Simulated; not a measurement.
# CuS, a composed functional: a self-consistent calculation at fixed positions

Program: an electronic-structure code (development build), plane waves with its own PAW datasets. The cell is a known structure type with other elements put in, at an estimated volume. It was generated, and needn't be a real material.

## Input

Lengths are in Å, energies in eV and positions fractional. Keys for the starting density, mixing and convergence are left out.

```yaml
crystal:
  lattice:
    - [0.0, 2.57048949, 2.57048949]
    - [2.57048949, 0.0, 2.57048949]
    - [2.57048949, 2.57048949, 0.0]
  atoms:
    - { symbol: Cu, position: [0.0, 0.0, 0.0] }
    - { symbol: S, position: [0.5, 0.5, 0.5] }
kpoints:
  mp_grid: { grid: [6, 6, 6], shift: [0.0, 0.0, 0.0] }
magnetization:
  spin_polarized: false
scf:
  occupations: { method: fermi_dirac }
  lower_state_search: "off"
hamiltonian:
  pseudopotentials: { kind: paw }
  xc: { exchange: r2scan, correlation: pbesol }
basis:
  ecutwfc: 500
```

## Result

- Free energy: -7544.6365 eV per cell, -3772.3182 eV per atom (its zero depends on the PAW datasets)
- Energy extrapolated to zero smearing: -7544.6042 eV per cell
- Valence electrons: 25
- k-points at the start of the run: 16
- Spin: not polarised

Electrons near each atom are the smooth valence density's integral over a sphere (radii in Å: Cu 1.40, S 1.32). The spheres may overlap, only waves up to 11 Å⁻¹ are summed, and the values aren't ionic charges.

| Atom | Electrons |
|---|---|
| Cu 1 | 18.17 |
| S 2 | 5.31 |

Long-wave Fourier components of the smooth valence density, as its integral over the cell times exp(-iG·r), in electrons:

| h k l | d, Å | Re | Im |
|---|---|---|---|
| 0 0 1 | 2.968 | 11.9 | 0.00 |
| 0 1 0 | 2.968 | 11.9 | 0.00 |
| 1 0 0 | 2.968 | 11.9 | 0.00 |
| 1 1 1 | 2.968 | 11.9 | 0.00 |
| 0 1 1 | 2.571 | 15.3 | 0.00 |
| 1 0 1 | 2.571 | 15.3 | 0.00 |
| 1 1 0 | 2.571 | 15.3 | 0.00 |
| 0 1 -1 | 1.818 | 11.0 | 0.00 |
| 1 0 -1 | 1.818 | 11.0 | 0.00 |
| 1 1 2 | 1.818 | 11.0 | 0.00 |
| 1 -1 0 | 1.818 | 11.0 | 0.00 |
| 1 2 1 | 1.818 | 11.0 | 0.00 |
| 2 1 1 | 1.818 | 11.0 | 0.00 |
| 0 1 2 | 1.550 | 9.01 | 0.00 |

This state isn't known to be the ground state.
